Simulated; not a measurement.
# B2P2, r2SCAN: a self-consistent calculation at fixed positions

Program: an electronic-structure code (development build), plane waves with its own PAW datasets. The cell is strained, with displaced atoms. It was generated, and needn't be a real material.

## Input

Lengths are in Å, energies in eV and positions fractional. Keys for the starting density, mixing and convergence are left out.

```yaml
crystal:
  lattice:
    - [-2.305907, -0.012821, 2.295025]
    - [2.301749, 0.003563, 2.290867]
    - [0.016384, 4.529356, -0.009257]
  atoms:
    - { symbol: B, position: [0.981451, 0.964992, 0.007648] }
    - { symbol: B, position: [0.478285, 0.531746, 0.484036] }
    - { symbol: P, position: [0.023382, 0.50803, 0.226826] }
    - { symbol: P, position: [0.490038, 0.008728, 0.726615] }
kpoints:
  mp_grid: { grid: [6, 6, 4], shift: [0.0, 0.5, 0.0] }
magnetization:
  spin_polarized: false
scf:
  occupations: { method: fermi_dirac }
  lower_state_search: "off"
hamiltonian:
  pseudopotentials: { kind: paw }
  xc: r2scan
basis:
  ecutwfc: 500
```

## Result

- Free energy: -1832.6684 eV per cell, -458.1671 eV per atom (its zero depends on the PAW datasets)
- Energy extrapolated to zero smearing: -1832.6670 eV per cell
- Valence electrons: 16
- k-points at the start of the run: 72
- Spin: not polarised

Electrons near each atom are the smooth valence density's integral over a sphere (radii in Å: B 1.15, P 1.39). The spheres may overlap, only waves up to 11 Å⁻¹ are summed, and the values aren't ionic charges.

| Atom | Electrons |
|---|---|
| B 1 | 3.26 |
| B 2 | 3.27 |
| P 3 | 5.30 |
| P 4 | 5.06 |

Long-wave Fourier components of the smooth valence density, as its integral over the cell times exp(-iG·r), in electrons:

| h k l | d, Å | Re | Im |
|---|---|---|---|
| 0 0 1 | 4.529 | 0.00 | -0.31 |
| 1 0 0 | 3.253 | 0.00 | -0.46 |
| 0 1 0 | 3.247 | -0.01 | 0.68 |
| 1 0 -1 | 2.652 | 2.84 | 2.78 |
| 0 1 1 | 2.642 | 2.13 | 2.69 |
| 0 1 -1 | 2.636 | 1.79 | -2.59 |
| 1 0 1 | 2.632 | 2.60 | -2.19 |
| 1 -1 0 | 2.304 | -0.01 | 0.16 |
| 1 1 0 | 2.293 | 0.02 | 0.38 |
| 0 0 2 | 2.265 | 0.12 | -0.35 |
| 1 -1 -1 | 2.059 | -0.05 | -0.21 |
| 1 1 -1 | 2.049 | -0.18 | 0.34 |
| 1 -1 1 | 2.047 | 0.11 | -0.36 |
| 1 1 1 | 2.042 | 0.10 | 0.14 |

This state isn't known to be the ground state.
